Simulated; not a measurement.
# IrHoC2, r2SCAN: a self-consistent calculation at fixed positions

Program: an electronic-structure code (development build), plane waves with its own PAW datasets. The cell is a known structure type with other elements put in, then strained and with its atoms displaced. It was generated, and needn't be a real material.

## Input

Lengths are in Å, energies in eV and positions fractional. Keys for the starting density, mixing and convergence are left out.

```yaml
crystal:
  lattice:
    - [-3.652932, -0.002599, -0.001191]
    - [-0.000637, -2.31668, 3.111621]
    - [0.002666, 2.342087, 3.130573]
  atoms:
    - { symbol: Ir, position: [0.533304, 0.573965, 0.602495] }
    - { symbol: Ho, position: [0.967277, 0.968195, 0.999329] }
    - { symbol: C, position: [0.515277, 0.174408, 0.424952] }
    - { symbol: C, position: [0.526892, 0.467145, 0.110675] }
kpoints:
  mp_grid: { grid: [5, 5, 5], shift: [0.0, 0.5, 0.5] }
magnetization:
  spin_polarized: false
scf:
  occupations: { method: fermi_dirac }
  lower_state_search: standard
hamiltonian:
  pseudopotentials: { kind: paw }
  xc: r2scan
basis:
  ecutwfc: 500
```

## Result

- Free energy: -23780.5851 eV per cell, -5945.1463 eV per atom (its zero depends on the PAW datasets)
- Energy extrapolated to zero smearing: -23780.4094 eV per cell
- Valence electrons: 46
- k-points at the start of the run: 63
- Spin: not polarised

Electrons near each atom are the smooth valence density's integral over a sphere (radii in Å: Ir 1.40, Ho 1.40, C 1.06). The spheres may overlap, only waves up to 11 Å⁻¹ are summed, and the values aren't ionic charges.

| Atom | Electrons |
|---|---|
| Ir 1 | 16.79 |
| Ho 2 | 19.03 |
| C 3 | 4.34 |
| C 4 | 4.41 |

Long-wave Fourier components of the smooth valence density, as its integral over the cell times exp(-iG·r), in electrons:

| h k l | d, Å | Re | Im |
|---|---|---|---|
| 0 0 1 | 3.748 | 5.55 | 4.24 |
| 0 1 0 | 3.719 | 2.98 | 5.37 |
| 1 0 0 | 3.653 | -2.02 | 6.35 |
| 0 1 1 | 3.121 | 14.1 | -3.97 |
| 1 0 -1 | 2.618 | 19.7 | 4.00 |
| 1 0 1 | 2.614 | 18.1 | -1.62 |
| 1 1 0 | 2.607 | 19.1 | 1.45 |
| 1 -1 0 | 2.605 | 21.2 | -0.20 |
| 1 -1 -1 | 2.374 | 9.67 | -4.45 |
| 1 1 1 | 2.372 | 11.1 | 9.58 |
| 0 1 -1 | 2.329 | 16.9 | 3.89 |
| 1 1 -1 | 1.965 | 3.84 | 3.29 |
| 1 -1 1 | 1.963 | 4.91 | 2.29 |
| 0 1 2 | 1.906 | 10.2 | 7.80 |

This state isn't known to be the ground state.
